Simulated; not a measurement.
# Sn2Mg4, PBE: a self-consistent calculation at fixed positions

Program: an electronic-structure code (development build), plane waves with its own PAW datasets. The cell matches entry 1538681 of the Crystallography Open Database, at 1.049 times its volume per atom.

## Input

Lengths are in Å, energies in eV and positions fractional. Keys for the starting density, mixing and convergence are left out.

```yaml
crystal:
  lattice:
    - [0.0, 3.43552891, 3.43552891]
    - [3.43552891, 0.0, 3.43552891]
    - [3.43552891, 3.43552891, 0.0]
  atoms:
    - { symbol: Sn, position: [0.0, 0.0, 0.0] }
    - { symbol: Sn, position: [0.25, 0.25, 0.25] }
    - { symbol: Mg, position: [0.625, 0.625, 0.625] }
    - { symbol: Mg, position: [0.125, 0.625, 0.625] }
    - { symbol: Mg, position: [0.625, 0.625, 0.125] }
    - { symbol: Mg, position: [0.625, 0.125, 0.625] }
kpoints:
  mp_grid: { grid: [5, 5, 5], shift: [0.0, 0.0, 0.0] }
magnetization:
  spin_polarized: false
scf:
  occupations: { method: fermi_dirac, width: 0.0136 }
  lower_state_search: "off"
hamiltonian:
  pseudopotentials: { kind: paw }
  xc: pbe
basis:
  ecutwfc: 420
```

## Result

- Free energy: -19734.4937 eV per cell, -3289.0823 eV per atom (its zero depends on the PAW datasets)
- Energy extrapolated to zero smearing: -19734.4909 eV per cell
- Valence electrons: 68
- k-points at the start of the run: 10
- Spin: not polarised

Electrons near each atom are the smooth valence density's integral over a sphere (radii in Å: Sn 1.40, Mg 1.40). The spheres may overlap, only waves up to 11 Å⁻¹ are summed, and the values aren't ionic charges.

| Atom | Electrons |
|---|---|
| Sn 1 | 12.73 |
| Sn 2 | 12.73 |
| Mg 3 | 9.88 |
| Mg 4 | 9.88 |
| Mg 5 | 9.88 |
| Mg 6 | 9.88 |

Long-wave Fourier components of the smooth valence density, as its integral over the cell times exp(-iG·r), in electrons:

| h k l | d, Å | Re | Im |
|---|---|---|---|
| 0 0 1 | 3.967 | -1.34 | 1.34 |
| 0 1 0 | 3.967 | -1.34 | 1.34 |
| 1 0 0 | 3.967 | -1.34 | 1.34 |
| 1 1 1 | 3.967 | -1.34 | -1.34 |
| 0 1 -1 | 2.429 | 13.4 | 0.00 |
| 1 0 -1 | 2.429 | 13.4 | 0.00 |
| 1 1 2 | 2.429 | 13.4 | 0.00 |
| 1 -1 0 | 2.429 | 13.4 | 0.00 |
| 1 2 1 | 2.429 | 13.4 | 0.00 |
| 2 1 1 | 2.429 | 13.4 | 0.00 |
| 0 1 2 | 2.072 | 13.6 | 13.6 |
| 0 2 1 | 2.072 | 13.6 | 13.6 |
| 1 0 2 | 2.072 | 13.6 | 13.6 |
| 1 1 -1 | 2.072 | 13.6 | -13.6 |

This state isn't known to be the ground state.
